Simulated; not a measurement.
# BaTa6S8, PBE: a self-consistent calculation at fixed positions

Program: an electronic-structure code (development build), plane waves with its own PAW datasets. The cell is disordered. It was generated, and needn't be a real material.

## Input

Lengths are in Å, energies in eV and positions fractional. Keys for the starting density, mixing and convergence are left out.

```yaml
crystal:
  lattice:
    - [6.81686, 1.606398, 0.344349]
    - [-1.227685, 6.621769, -0.296568]
    - [1.383397, -0.157216, 6.753928]
  atoms:
    - { symbol: Ba, position: [0.003343, 0.708483, 0.437376] }
    - { symbol: Ta, position: [0.073694, 0.97487, 0.852678] }
    - { symbol: Ta, position: [0.482668, 0.478502, 0.103954] }
    - { symbol: Ta, position: [0.40459, 0.490231, 0.560512] }
    - { symbol: Ta, position: [0.489351, 0.838252, 0.885092] }
    - { symbol: Ta, position: [0.084454, 0.214593, 0.492526] }
    - { symbol: Ta, position: [0.655729, 0.119981, 0.592402] }
    - { symbol: S, position: [0.255107, 0.175735, 0.100238] }
    - { symbol: S, position: [0.596957, 0.105381, 0.150319] }
    - { symbol: S, position: [0.377359, 0.880052, 0.525246] }
    - { symbol: S, position: [0.180095, 0.605916, 0.930439] }
    - { symbol: S, position: [0.72253, 0.495273, 0.728619] }
    - { symbol: S, position: [0.786436, 0.33113, 0.286652] }
    - { symbol: S, position: [0.847933, 0.675992, 0.96513] }
    - { symbol: S, position: [0.852383, 0.322069, 0.944034] }
kpoints:
  mp_grid: { grid: [3, 3, 3], shift: [0.0, 0.5, 0.0] }
magnetization:
  spin_polarized: false
scf:
  occupations: { method: fermi_dirac }
  lower_state_search: "off"
hamiltonian:
  pseudopotentials: { kind: paw }
  xc: pbe
basis:
  ecutwfc: 420
```

## Result

- Free energy: -72754.0517 eV per cell, -4850.2701 eV per atom (its zero depends on the PAW datasets)
- Energy extrapolated to zero smearing: -72753.8498 eV per cell
- Valence electrons: 136
- k-points at the start of the run: 14
- Spin: not polarised

Electrons near each atom are the smooth valence density's integral over a sphere (radii in Å: Ba 1.40, Ta 1.40, S 1.32). The spheres may overlap, only waves up to 11 Å⁻¹ are summed, and the values aren't ionic charges.

| Atom | Electrons |
|---|---|
| Ba 1 | 7.45 |
| Ta 2 | 10.94 |
| Ta 3 | 10.95 |
| Ta 4 | 10.94 |
| Ta 5 | 11.01 |
| Ta 6 | 10.88 |
| Ta 7 | 10.93 |
| S 8 | 5.34 |
| S 9 | 5.31 |
| S 10 | 5.31 |
| S 11 | 5.41 |
| S 12 | 5.57 |
| S 13 | 5.43 |
| S 14 | 5.49 |
| S 15 | 5.52 |

Long-wave Fourier components of the smooth valence density, as its integral over the cell times exp(-iG·r), in electrons:

| h k l | d, Å | Re | Im |
|---|---|---|---|
| 1 0 0 | 6.793 | -9.79 | -1.98 |
| 0 1 0 | 6.688 | -2.74 | -7.57 |
| 0 0 1 | 6.652 | 0.34 | 14.9 |
| 1 0 1 | 5.466 | -4.94 | 2.84 |
| 0 1 -1 | 5.018 | 10.2 | 2.26 |
| 1 1 0 | 4.949 | 16.2 | -4.84 |
| 1 -1 0 | 4.602 | 1.30 | 1.51 |
| 0 1 1 | 4.464 | -10.9 | 20.7 |
| 1 -1 1 | 4.312 | -0.93 | -9.51 |
| 1 0 -1 | 4.261 | -4.33 | 1.15 |
| 1 1 1 | 4.157 | 6.18 | -4.21 |
| 1 1 -1 | 3.807 | -6.66 | -11.0 |
| 1 -1 -1 | 3.413 | 5.79 | -4.29 |
| 2 0 0 | 3.396 | 15.2 | -5.58 |

This state isn't known to be the ground state.
